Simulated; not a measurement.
# Eu2NiO2, HSE06: a self-consistent calculation at fixed positions

Program: an electronic-structure code (development build), plane waves with its own PAW datasets. The cell is a known structure type with other elements put in, at an estimated volume. It was generated, and needn't be a real material.

## Input

Lengths are in Å, energies in eV and positions fractional. Keys for the starting density, mixing and convergence are left out.

```yaml
crystal:
  lattice:
    - [0.0, 3.892831, 0.0]
    - [3.892831, 0.0, 0.0]
    - [1.946416, 1.946416, -6.321813]
  atoms:
    - { symbol: Eu, position: [0.6574, 0.6574, 0.6852], spin: 7.0 }
    - { symbol: Eu, position: [0.3426, 0.3426, 0.3148], spin: 7.0 }
    - { symbol: Ni, position: [0.0, 0.0, 0.0], spin: 2.0 }
    - { symbol: O, position: [0.8686, 0.8686, 0.2628] }
    - { symbol: O, position: [0.1314, 0.1314, 0.7372] }
kpoints:
  mp_grid: { grid: [3, 3, 2], shift: [0, 0, 0] }
magnetization:
  spin_polarized: true
scf:
  occupations: { method: methfessel_paxton, width: 0.0294 }
hamiltonian:
  pseudopotentials: { kind: paw }
  xc: hse06
basis:
  ecutwfc: 420
```

## Result

The hybrid ran on the mesh above. Its free energy and density were then corrected to a 5×5×3 mesh, by adding the change that a PBE run showed between the two meshes.

- Free energy: -24513.0539 eV per cell, -4902.6108 eV per atom (its zero depends on the PAW datasets)
- Valence electrons: 64
- k-points at the start of the run: 8
- Spin: collinear
- Total spin moment of the cell: about 14.0 μB

Electrons near each atom are the smooth valence density's integral over a sphere (radii in Å: Eu 1.40, Ni 1.38, O 0.95). The spheres may overlap, only waves up to 11 Å⁻¹ are summed, and the values aren't ionic charges. The spin moments are the program's own, from other spheres that don't overlap.

| Atom | Electrons | Spin moment, μB |
|---|---|---|
| Eu 1 | 14.80 | 6.84 |
| Eu 2 | 14.80 | 6.84 |
| Ni 3 | 19.12 | -0.18 |
| O 4 | 5.76 | -0.06 |
| O 5 | 5.76 | -0.06 |

Long-wave Fourier components of the smooth valence density, as its integral over the cell times exp(-iG·r), in electrons:

| h k l | d, Å | Re | Im |
|---|---|---|---|
| 0 0 1 | 6.322 | 4.49 | 0.00 |
| 0 1 0 | 3.720 | 9.16 | 0.00 |
| 0 1 1 | 3.720 | 9.16 | 0.00 |
| 1 0 0 | 3.720 | 9.16 | 0.00 |
| 1 0 1 | 3.720 | 9.16 | 0.00 |
| 0 0 2 | 3.161 | -9.24 | 0.00 |
| 0 1 2 | 2.860 | 24.9 | 0.00 |
| 0 1 -1 | 2.860 | 24.9 | 0.00 |
| 1 0 2 | 2.860 | 24.9 | 0.00 |
| 1 0 -1 | 2.860 | 24.9 | 0.00 |
| 1 -1 0 | 2.753 | 39.7 | 0.00 |
| 1 1 1 | 2.753 | 39.7 | 0.00 |
| 1 1 0 | 2.524 | 4.96 | 0.00 |
| 1 1 2 | 2.524 | 4.96 | 0.00 |

This state isn't known to be the ground state.
